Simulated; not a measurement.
# Bi4Pr2Au2, PBE: a self-consistent calculation at fixed positions

Program: an electronic-structure code (development build), plane waves with its own PAW datasets. The cell is strained, with displaced atoms. It was generated, and needn't be a real material.

## Input

Lengths are in Å, energies in eV and positions fractional. Keys for the starting density, mixing and convergence are left out.

```yaml
crystal:
  lattice:
    - [4.566517, 0.001758, -0.002377]
    - [0.001758, 4.582738, 0.015501]
    - [-0.005073, 0.033087, 9.766822]
  atoms:
    - { symbol: Bi, position: [0.280407, 0.227553, 0.810984] }
    - { symbol: Bi, position: [0.718138, 0.756949, 0.186838] }
    - { symbol: Pr, position: [0.769605, 0.731907, 0.758365] }
    - { symbol: Pr, position: [0.233204, 0.257616, 0.267852] }
    - { symbol: Bi, position: [0.748324, 0.246154, 0.516823] }
    - { symbol: Bi, position: [0.244024, 0.728147, 0.496665] }
    - { symbol: Au, position: [0.754658, 0.275729, 0.995026] }
    - { symbol: Au, position: [0.262056, 0.763771, 0.023585] }
kpoints:
  mp_grid: { grid: [4, 4, 2], shift: [0.5, 0.5, 0.5] }
magnetization:
  spin_polarized: false
scf:
  occupations: { method: fermi_dirac }
  lower_state_search: "off"
hamiltonian:
  pseudopotentials: { kind: paw }
  xc: pbe
basis:
  ecutwfc: 420
```

## Result

- Free energy: -89757.0105 eV per cell, -11219.6263 eV per atom (its zero depends on the PAW datasets)
- Energy extrapolated to zero smearing: -89756.5920 eV per cell
- Valence electrons: 124
- k-points at the start of the run: 16
- Spin: not polarised

Electrons near each atom are the smooth valence density's integral over a sphere (radii in Å: Bi 1.40, Pr 1.40, Au 1.40). The spheres may overlap, only waves up to 11 Å⁻¹ are summed, and the values aren't ionic charges.

| Atom | Electrons |
|---|---|
| Bi 1 | 12.94 |
| Bi 2 | 13.00 |
| Pr 3 | 10.46 |
| Pr 4 | 10.46 |
| Bi 5 | 12.94 |
| Bi 6 | 12.95 |
| Au 7 | 17.86 |
| Au 8 | 17.90 |

Long-wave Fourier components of the smooth valence density, as its integral over the cell times exp(-iG·r), in electrons:

| h k l | d, Å | Re | Im |
|---|---|---|---|
| 0 0 1 | 9.767 | 18.0 | -0.79 |
| 0 0 2 | 4.883 | 19.1 | -2.74 |
| 0 1 0 | 4.583 | -1.77 | 0.09 |
| 1 0 0 | 4.566 | -2.71 | 0.00 |
| 0 1 1 | 4.160 | 7.97 | 1.72 |
| 1 0 -1 | 4.138 | -1.65 | 1.29 |
| 0 1 -1 | 4.138 | -6.38 | 1.29 |
| 1 0 1 | 4.135 | -3.41 | 2.05 |
| 0 1 2 | 3.353 | 13.3 | -0.45 |
| 1 0 -2 | 3.337 | -9.88 | -0.22 |
| 1 0 2 | 3.334 | 11.2 | 1.08 |
| 0 1 -2 | 3.330 | -17.5 | -0.17 |
| 0 0 3 | 3.256 | -7.60 | -2.71 |
| 1 1 0 | 3.236 | 12.3 | -3.82 |

This state isn't known to be the ground state.
